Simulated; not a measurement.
# La4Au8O16, r2SCAN: a self-consistent calculation at fixed positions

Program: an electronic-structure code (development build), plane waves with its own PAW datasets. The cell is a slab in vacuum. It was generated, and needn't be a real material.

## Input

Lengths are in Å, energies in eV and positions fractional. Keys for the starting density, mixing and convergence are left out.

```yaml
crystal:
  lattice:
    - [6.63392, 0.0, 0.0]
    - [2.804828, -5.341302, 0.0]
    - [0.0, 0.0, 26.29933119]
  atoms:
    - { symbol: La, position: [0.112851, 0.499111, 0.40336048] }
    - { symbol: La, position: [0.594097, 0.760776, 0.59594547] }
    - { symbol: La, position: [0.482242, 0.812041, 0.44978239] }
    - { symbol: La, position: [0.968618, 0.06645, 0.64469758] }
    - { symbol: Au, position: [0.564815, 0.528805, 0.32660815] }
    - { symbol: Au, position: [0.035427, 0.793618, 0.52269856] }
    - { symbol: Au, position: [0.056918, 0.039454, 0.32785022] }
    - { symbol: Au, position: [0.539265, 0.284632, 0.52414998] }
    - { symbol: Au, position: [0.557055, 0.032855, 0.32716145] }
    - { symbol: Au, position: [0.039978, 0.293163, 0.52464787] }
    - { symbol: Au, position: [0.804457, 0.153702, 0.42781571] }
    - { symbol: Au, position: [0.271818, 0.419466, 0.62174481] }
    - { symbol: O, position: [0.890714, 0.413729, 0.33119642] }
    - { symbol: O, position: [0.390186, 0.659873, 0.52529265] }
    - { symbol: O, position: [0.299327, 0.056524, 0.37081861] }
    - { symbol: O, position: [0.763372, 0.323739, 0.56730838] }
    - { symbol: O, position: [0.741952, 0.888059, 0.39347055] }
    - { symbol: O, position: [0.218257, 0.144991, 0.58611623] }
    - { symbol: O, position: [0.084318, 0.857868, 0.45487382] }
    - { symbol: O, position: [0.562824, 0.129497, 0.64602234] }
    - { symbol: O, position: [0.21412, 0.654479, 0.32320214] }
    - { symbol: O, position: [0.703393, 0.910564, 0.51952213] }
    - { symbol: O, position: [0.309208, 0.263973, 0.48053417] }
    - { symbol: O, position: [0.790018, 0.522558, 0.67679787] }
    - { symbol: O, position: [0.860728, 0.425515, 0.45860971] }
    - { symbol: O, position: [0.336202, 0.685, 0.65680424] }
    - { symbol: O, position: [0.522184, 0.453612, 0.40062916] }
    - { symbol: O, position: [0.990912, 0.710515, 0.59695619] }
kpoints:
  mp_grid: { grid: [3, 4, 1], shift: [0.0, 0.0, 0.0] }
magnetization:
  spin_polarized: false
scf:
  occupations: { method: cold, width: 0.2569 }
  lower_state_search: "off"
hamiltonian:
  pseudopotentials: { kind: paw }
  xc: r2scan
efield:
  axis: 3
  dipole_correction: true
basis:
  ecutwfc: 500
```

## Result

- Free energy: -139454.8408 eV per cell, -4980.5300 eV per atom (its zero depends on the PAW datasets)
- Energy extrapolated to zero smearing: -139454.8312 eV per cell
- Valence electrons: 292
- k-points at the start of the run: 7
- Spin: not polarised

Electrons near each atom are the smooth valence density's integral over a sphere (radii in Å: La 1.40, Au 1.40, O 0.95). The spheres may overlap, only waves up to 11 Å⁻¹ are summed, and the values aren't ionic charges.

| Atom | Electrons |
|---|---|
| La 1 | 8.20 |
| La 2 | 8.21 |
| La 3 | 8.23 |
| La 4 | 8.13 |
| Au 5 | 18.04 |
| Au 6 | 18.35 |
| Au 7 | 18.01 |
| Au 8 | 18.37 |
| Au 9 | 17.86 |
| Au 10 | 18.20 |
| Au 11 | 18.21 |
| Au 12 | 18.12 |
| O 13 | 5.69 |
| O 14 | 5.73 |
| O 15 | 5.72 |
| O 16 | 5.72 |
| O 17 | 5.70 |
| O 18 | 5.75 |
| O 19 | 5.82 |
| O 20 | 5.61 |
| O 21 | 5.61 |
| O 22 | 5.76 |
| O 23 | 5.75 |
| O 24 | 5.41 |
| O 25 | 5.75 |
| O 26 | 5.56 |
| O 27 | 5.71 |
| O 28 | 5.74 |

Long-wave Fourier components of the smooth valence density, as its integral over the cell times exp(-iG·r), in electrons:

| h k l | d, Å | Re | Im |
|---|---|---|---|
| 0 0 1 | 26.299 | -221 | -32.0 |
| 0 0 2 | 13.150 | 71.2 | 21.8 |
| 0 0 3 | 8.766 | 34.1 | 21.4 |
| 0 0 4 | 6.575 | -33.3 | -48.9 |
| 1 0 0 | 5.873 | 2.16 | 2.58 |
| 1 0 1 | 5.732 | 5.07 | 6.75 |
| 1 0 -1 | 5.732 | -20.3 | -9.90 |
| 1 1 0 | 5.392 | 25.2 | 11.9 |
| 1 0 2 | 5.363 | -2.58 | -6.50 |
| 1 0 -2 | 5.363 | 38.1 | 7.98 |
| 0 1 0 | 5.341 | 1.13 | -25.6 |
| 1 1 1 | 5.282 | -30.6 | -29.5 |
| 1 1 -1 | 5.282 | -3.12 | -0.96 |
| 0 0 5 | 5.260 | -27.0 | 31.3 |

This state isn't known to be the ground state.
